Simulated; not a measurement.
# NaBiCs2Br6, r2SCAN: a self-consistent calculation at fixed positions

Program: an electronic-structure code (development build), plane waves with its own PAW datasets. The cell is a known structure type with other elements put in, at an estimated volume, with no exact symmetry. It was generated, and needn't be a real material.

## Input

Lengths are in Å, energies in eV and positions fractional. Keys for the starting density, mixing and convergence are left out.

```yaml
crystal:
  lattice:
    - [0.08539939, 5.64819308, 5.76545488]
    - [5.90534357, 0.03588612, 5.81496815]
    - [5.8461862, 5.63854899, 0.09504349]
  atoms:
    - { symbol: Na, position: [0.057155, 0.020032, 0.98814] }
    - { symbol: Bi, position: [0.489708, 0.457101, 0.485851] }
    - { symbol: Cs, position: [0.242339, 0.199667, 0.270043] }
    - { symbol: Cs, position: [0.706316, 0.759118, 0.762418] }
    - { symbol: Br, position: [0.76648, 0.260117, 0.260677] }
    - { symbol: Br, position: [0.23244, 0.79663, 0.240332] }
    - { symbol: Br, position: [0.224422, 0.730857, 0.788842] }
    - { symbol: Br, position: [0.715107, 0.233401, 0.765593] }
    - { symbol: Br, position: [0.264227, 0.238107, 0.729275] }
    - { symbol: Br, position: [0.682983, 0.806287, 0.262345] }
kpoints:
  mp_grid: { grid: [3, 3, 3], shift: [0.0, 0.0, 0.0] }
magnetization:
  spin_polarized: false
scf:
  occupations: { method: fermi_dirac }
  lower_state_search: "off"
hamiltonian:
  pseudopotentials: { kind: paw }
  xc: r2scan
basis:
  ecutwfc: 500
```

## Result

- Free energy: -42042.3978 eV per cell, -4204.2398 eV per atom (its zero depends on the PAW datasets)
- Energy extrapolated to zero smearing: -42042.3978 eV per cell
- Valence electrons: 84
- k-points at the start of the run: 14
- Spin: not polarised

Electrons near each atom are the smooth valence density's integral over a sphere (radii in Å: Na 1.40, Bi 1.40, Cs 1.40, Br 1.40). The spheres may overlap, only waves up to 11 Å⁻¹ are summed, and the values aren't ionic charges.

| Atom | Electrons |
|---|---|
| Na 1 | 8.45 |
| Bi 2 | 12.66 |
| Cs 3 | 6.68 |
| Cs 4 | 6.67 |
| Br 5 | 6.19 |
| Br 6 | 6.16 |
| Br 7 | 6.07 |
| Br 8 | 6.07 |
| Br 9 | 6.22 |
| Br 10 | 6.08 |

Long-wave Fourier components of the smooth valence density, as its integral over the cell times exp(-iG·r), in electrons:

| h k l | d, Å | Re | Im |
|---|---|---|---|
| 1 1 1 | 6.700 | -7.66 | -8.00 |
| 0 1 0 | 6.644 | 2.27 | -4.23 |
| 1 0 0 | 6.572 | -8.49 | -4.52 |
| 0 0 1 | 6.556 | -3.95 | -0.67 |
| 0 1 1 | 5.832 | 17.2 | 2.40 |
| 1 1 0 | 5.741 | 16.8 | -2.29 |
| 1 0 1 | 5.625 | 17.7 | -2.13 |
| 1 2 1 | 4.143 | 14.1 | 6.67 |
| 1 1 2 | 4.058 | 16.4 | 5.87 |
| 1 0 -1 | 4.041 | 17.6 | -2.09 |
| 1 -1 0 | 4.040 | 16.1 | -3.37 |
| 2 1 1 | 4.034 | 14.5 | -1.51 |
| 0 1 -1 | 4.002 | 17.2 | 6.11 |
| 1 2 2 | 3.531 | 3.13 | -9.55 |

This state isn't known to be the ground state.
